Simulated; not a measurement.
# Mg2Sb2Ba, PBE with spin-orbit coupling: a self-consistent calculation at fixed positions

Program: an electronic-structure code (development build), plane waves with its own PAW datasets. The cell matches entry 7221202 of the Crystallography Open Database, at 1.029 times its volume per atom.

## Input

Lengths are in Å, energies in eV and positions fractional. Keys for the starting density, mixing and convergence are left out.

```yaml
crystal:
  lattice:
    - [2.407907, 4.170616, 0.0]
    - [-2.407907, 4.170616, 0.0]
    - [0.0, 0.0, 8.177796]
  atoms:
    - { symbol: Mg, position: [0.3333, 0.3334, 0.6247] }
    - { symbol: Mg, position: [0.6667, 0.6666, 0.3753] }
    - { symbol: Sb, position: [0.3333, 0.3334, 0.268] }
    - { symbol: Sb, position: [0.6667, 0.6666, 0.732] }
    - { symbol: Ba, position: [0.0, 0.0, 0.0] }
kpoints:
  mp_grid: { grid: [4, 4, 3], shift: [0.0, 0.0, 0.0] }
magnetization:
  noncollinear: true
  spin_orbit: true
scf:
  occupations: { method: fermi_dirac, width: 0.0112 }
hamiltonian:
  pseudopotentials: { kind: paw_fr }
  xc: pbe
basis:
  ecutwfc: 420
```

## Result

- Free energy: -22779.6937 eV per cell, -4555.9387 eV per atom (its zero depends on the PAW datasets)
- Energy extrapolated to zero smearing: -22779.6937 eV per cell
- Valence electrons: 60
- k-points at the start of the run: 17
- Spin: spinor wavefunctions, with every site's spin moment under 0.01 μB

Electrons near each atom are the smooth valence density's integral over a sphere (radii in Å: Mg 1.40, Sb 1.40, Ba 1.40). The spheres may overlap, only waves up to 11 Å⁻¹ are summed, and the values aren't ionic charges.

| Atom | Electrons |
|---|---|
| Mg 1 | 8.85 |
| Mg 2 | 8.85 |
| Sb 3 | 13.24 |
| Sb 4 | 13.24 |
| Ba 5 | 7.35 |

Long-wave Fourier components of the smooth valence density, as its integral over the cell times exp(-iG·r), in electrons:

| h k l | d, Å | Re | Im |
|---|---|---|---|
| 0 0 1 | 8.178 | -8.00 | 0.00 |
| 0 1 0 | 4.171 | -13.9 | 0.00 |
| 1 0 0 | 4.171 | -13.8 | 0.00 |
| 1 1 0 | 4.171 | -13.8 | 0.00 |
| 0 0 2 | 4.089 | -16.3 | 0.00 |
| 0 1 1 | 3.715 | 2.71 | 0.00 |
| 0 1 -1 | 3.715 | 20.0 | 0.00 |
| 1 0 1 | 3.715 | 2.70 | 0.00 |
| 1 0 -1 | 3.715 | 20.0 | 0.00 |
| 1 1 1 | 3.715 | 20.0 | 0.00 |
| 1 1 -1 | 3.715 | 2.70 | 0.00 |
| 0 1 2 | 2.920 | 2.98 | 0.00 |
| 0 1 -2 | 2.920 | 20.4 | 0.00 |
| 1 0 2 | 2.920 | 2.97 | 0.00 |

This state isn't known to be the ground state.
